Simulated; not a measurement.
# Ge3Mn3Tm3, a composed functional: a self-consistent calculation at fixed positions

Program: an electronic-structure code (development build), plane waves with its own PAW datasets. The cell is strained, with displaced atoms. It was generated, and needn't be a real material.

## Input

Lengths are in Å, energies in eV and positions fractional. Keys for the starting density, mixing and convergence are left out.

```yaml
crystal:
  lattice:
    - [3.473794, 5.998236, 0.025007]
    - [-3.53228, 6.032003, 0.013017]
    - [0.007155, 0.013099, 4.178867]
  atoms:
    - { symbol: Ge, position: [0.319133, 0.357664, 0.028392] }
    - { symbol: Ge, position: [0.621646, 0.645708, 0.935618] }
    - { symbol: Mn, position: [0.20146, 0.782177, 0.025302] }
    - { symbol: Mn, position: [0.782385, 0.980011, 0.988482] }
    - { symbol: Mn, position: [0.953256, 0.297516, 0.985694] }
    - { symbol: Ge, position: [0.016257, 0.989639, 0.443909] }
    - { symbol: Tm, position: [0.587041, 0.414293, 0.562725] }
    - { symbol: Tm, position: [0.428563, 0.986691, 0.464992] }
    - { symbol: Tm, position: [0.990802, 0.572466, 0.473803] }
kpoints:
  mp_grid: { grid: [3, 3, 4], shift: [0.0, 0.0, 0.0] }
magnetization:
  spin_polarized: false
scf:
  occupations: { method: fermi_dirac, width: 0.0144 }
  lower_state_search: "off"
hamiltonian:
  pseudopotentials: { kind: paw }
  xc: { exchange: { rpbe: 0.64, pbe: 0.36 }, correlation: pbesol }
basis:
  ecutwfc: 420
```

## Result

- Free energy: -63428.2177 eV per cell, -7047.5797 eV per atom (its zero depends on the PAW datasets)
- Energy extrapolated to zero smearing: -63428.2019 eV per cell
- Valence electrons: 156
- k-points at the start of the run: 19
- Spin: not polarised

Electrons near each atom are the smooth valence density's integral over a sphere (radii in Å: Ge 1.40, Mn 1.40, Tm 1.40). The spheres may overlap, only waves up to 11 Å⁻¹ are summed, and the values aren't ionic charges.

| Atom | Electrons |
|---|---|
| Ge 1 | 13.04 |
| Ge 2 | 13.35 |
| Mn 3 | 14.57 |
| Mn 4 | 14.30 |
| Mn 5 | 14.34 |
| Ge 6 | 13.18 |
| Tm 7 | 21.12 |
| Tm 8 | 20.89 |
| Tm 9 | 20.96 |

Long-wave Fourier components of the smooth valence density, as its integral over the cell times exp(-iG·r), in electrons:

| h k l | d, Å | Re | Im |
|---|---|---|---|
| 0 1 0 | 6.080 | -6.49 | 3.22 |
| 1 0 0 | 6.029 | 2.40 | 3.23 |
| 1 1 0 | 6.015 | 4.05 | -3.00 |
| 0 0 1 | 4.179 | -5.63 | -1.40 |
| 1 -1 0 | 3.503 | -4.54 | -12.7 |
| 1 2 0 | 3.495 | 2.12 | -1.82 |
| 2 1 0 | 3.466 | 4.69 | 16.4 |
| 1 0 1 | 3.444 | -5.68 | -10.2 |
| 0 1 1 | 3.444 | 3.00 | -11.9 |
| 0 1 -1 | 3.443 | -3.06 | 11.5 |
| 1 1 1 | 3.442 | 15.9 | 10.6 |
| 1 0 -1 | 3.425 | 19.5 | 10.3 |
| 1 1 -1 | 3.422 | 5.18 | -4.11 |
| 0 2 0 | 3.040 | 29.9 | 18.2 |

This state isn't known to be the ground state.
